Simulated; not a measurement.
# Sr2Cu3S2O2, PBE: a self-consistent calculation at fixed positions

Program: an electronic-structure code (development build), plane waves with its own PAW datasets. The cell is strained, with displaced atoms. It was generated, and needn't be a real material.

## Input

Lengths are in Å, energies in eV and positions fractional. Keys for the starting density, mixing and convergence are left out.

```yaml
crystal:
  lattice:
    - [0.006534, 4.013166, 0.058272]
    - [4.013594, 0.006534, -0.018019]
    - [2.051935, 1.874446, -9.397505]
  atoms:
    - { symbol: Sr, position: [0.588545, 0.530489, 0.82613] }
    - { symbol: Sr, position: [0.406133, 0.432793, 0.186716] }
    - { symbol: Cu, position: [0.978766, 0.962803, 0.988648], spin: 1.0 }
    - { symbol: S, position: [0.190266, 0.196955, 0.656958] }
    - { symbol: S, position: [0.842511, 0.811347, 0.320835] }
    - { symbol: Cu, position: [0.266493, 0.741432, 0.506303], spin: 1.0 }
    - { symbol: Cu, position: [0.709183, 0.243048, 0.49851], spin: 1.0 }
    - { symbol: O, position: [0.957953, 0.485099, 0.009641] }
    - { symbol: O, position: [0.530141, 0.024216, 0.998254] }
kpoints:
  mp_grid: { grid: [5, 5, 2], shift: [0.5, 0.5, 0.0] }
magnetization:
  spin_polarized: true
scf:
  occupations: { method: cold, width: 0.0118 }
hamiltonian:
  pseudopotentials: { kind: paw }
  xc: pbe
basis:
  ecutwfc: 420
```

## Result

- Free energy: -29908.8096 eV per cell, -3323.2011 eV per atom (its zero depends on the PAW datasets)
- Energy extrapolated to zero smearing: -29908.8096 eV per cell
- Valence electrons: 101
- k-points at the start of the run: 26
- Spin: collinear
- Total spin moment of the cell: about 0.3 μB

Electrons near each atom are the smooth valence density's integral over a sphere (radii in Å: Sr 1.40, Cu 1.40, S 1.32, O 0.95). The spheres may overlap, only waves up to 11 Å⁻¹ are summed, and the values aren't ionic charges. The spin moments are the program's own, from other spheres that don't overlap.

| Atom | Electrons | Spin moment, μB |
|---|---|---|
| Sr 1 | 8.15 | 0.00 |
| Sr 2 | 8.10 | 0.00 |
| Cu 3 | 19.06 | 0.13 |
| S 4 | 5.38 | 0.01 |
| S 5 | 5.30 | 0.01 |
| Cu 6 | 18.39 | 0.01 |
| Cu 7 | 18.38 | 0.02 |
| O 8 | 5.64 | 0.04 |
| O 9 | 5.67 | 0.03 |

Long-wave Fourier components of the smooth valence density, as its integral over the cell times exp(-iG·r), in electrons:

| h k l | d, Å | Re | Im |
|---|---|---|---|
| 0 0 1 | 9.414 | -4.52 | 0.86 |
| 0 0 2 | 4.707 | 47.8 | 0.91 |
| 1 0 0 | 3.947 | 3.20 | 3.50 |
| 0 1 1 | 3.933 | 11.2 | 3.45 |
| 0 1 0 | 3.918 | 6.46 | 1.04 |
| 1 0 1 | 3.901 | 16.0 | 5.68 |
| 1 0 -1 | 3.426 | 14.9 | 5.12 |
| 0 1 2 | 3.395 | 13.2 | 4.57 |
| 0 1 -1 | 3.368 | 8.24 | 1.32 |
| 1 0 2 | 3.337 | 2.65 | 5.00 |
| 0 0 3 | 3.138 | -9.82 | 6.18 |
| 1 1 1 | 2.842 | -10.2 | 3.57 |
| 1 -1 0 | 2.833 | -9.48 | -3.97 |
| 1 0 -2 | 2.786 | 20.4 | 2.20 |

This state isn't known to be the ground state.
